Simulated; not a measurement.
# Fe2TeN2, PBE: a self-consistent calculation at fixed positions

Program: an electronic-structure code (development build), plane waves with its own PAW datasets. The cell is disordered. It was generated, and needn't be a real material.

## Input

Lengths are in Å, energies in eV and positions fractional. Keys for the starting density, mixing and convergence are left out.

```yaml
crystal:
  lattice:
    - [4.252215, -0.741999, 0.567223]
    - [-0.293633, 4.192869, 0.31796]
    - [-0.047804, -0.11054, 4.52392]
  atoms:
    - { symbol: Fe, position: [0.72902, 0.03659, 0.72992] }
    - { symbol: Fe, position: [0.345307, 0.927646, 0.280887] }
    - { symbol: Te, position: [0.783218, 0.530215, 0.139837] }
    - { symbol: "N", position: [0.260867, 0.289633, 0.893121] }
    - { symbol: "N", position: [0.198883, 0.385385, 0.479075] }
kpoints:
  mp_grid: { grid: [4, 5, 4], shift: [0.5, 0.5, 0.5] }
magnetization:
  spin_polarized: false
scf:
  occupations: { method: gaussian, width: 0.1146 }
  lower_state_search: "off"
hamiltonian:
  pseudopotentials: { kind: paw }
  xc: pbe
basis:
  ecutwfc: 420
```

## Result

- Free energy: -16699.8829 eV per cell, -3339.9766 eV per atom (its zero depends on the PAW datasets)
- Energy extrapolated to zero smearing: -16699.8524 eV per cell
- Valence electrons: 58
- k-points at the start of the run: 40
- Spin: not polarised

Electrons near each atom are the smooth valence density's integral over a sphere (radii in Å: Fe 1.40, Te 1.40, N 1.02). The spheres may overlap, only waves up to 11 Å⁻¹ are summed, and the values aren't ionic charges.

| Atom | Electrons |
|---|---|
| Fe 1 | 15.13 |
| Fe 2 | 15.30 |
| Te 3 | 13.91 |
| N 4 | 4.35 |
| N 5 | 4.40 |

Long-wave Fourier components of the smooth valence density, as its integral over the cell times exp(-iG·r), in electrons:

| h k l | d, Å | Re | Im |
|---|---|---|---|
| 0 0 1 | 4.475 | 2.62 | -7.17 |
| 1 0 0 | 4.198 | -5.80 | 5.82 |
| 0 1 0 | 4.090 | 9.21 | -1.51 |
| 1 -1 0 | 3.352 | -10.1 | -0.89 |
| 1 0 1 | 3.300 | -10.6 | 10.4 |
| 0 1 1 | 3.152 | 3.23 | 8.23 |
| 0 1 -1 | 2.902 | -17.4 | -7.37 |
| 1 0 -1 | 2.868 | 13.0 | 3.46 |
| 1 -1 1 | 2.741 | -18.4 | -0.79 |
| 1 1 0 | 2.635 | -8.87 | -5.13 |
| 1 -1 -1 | 2.628 | 24.3 | -14.7 |
| 1 1 1 | 2.425 | -26.5 | -0.98 |
| 0 0 2 | 2.237 | -16.0 | -2.57 |
| 1 1 -1 | 2.142 | 21.3 | -6.93 |

This state isn't known to be the ground state.
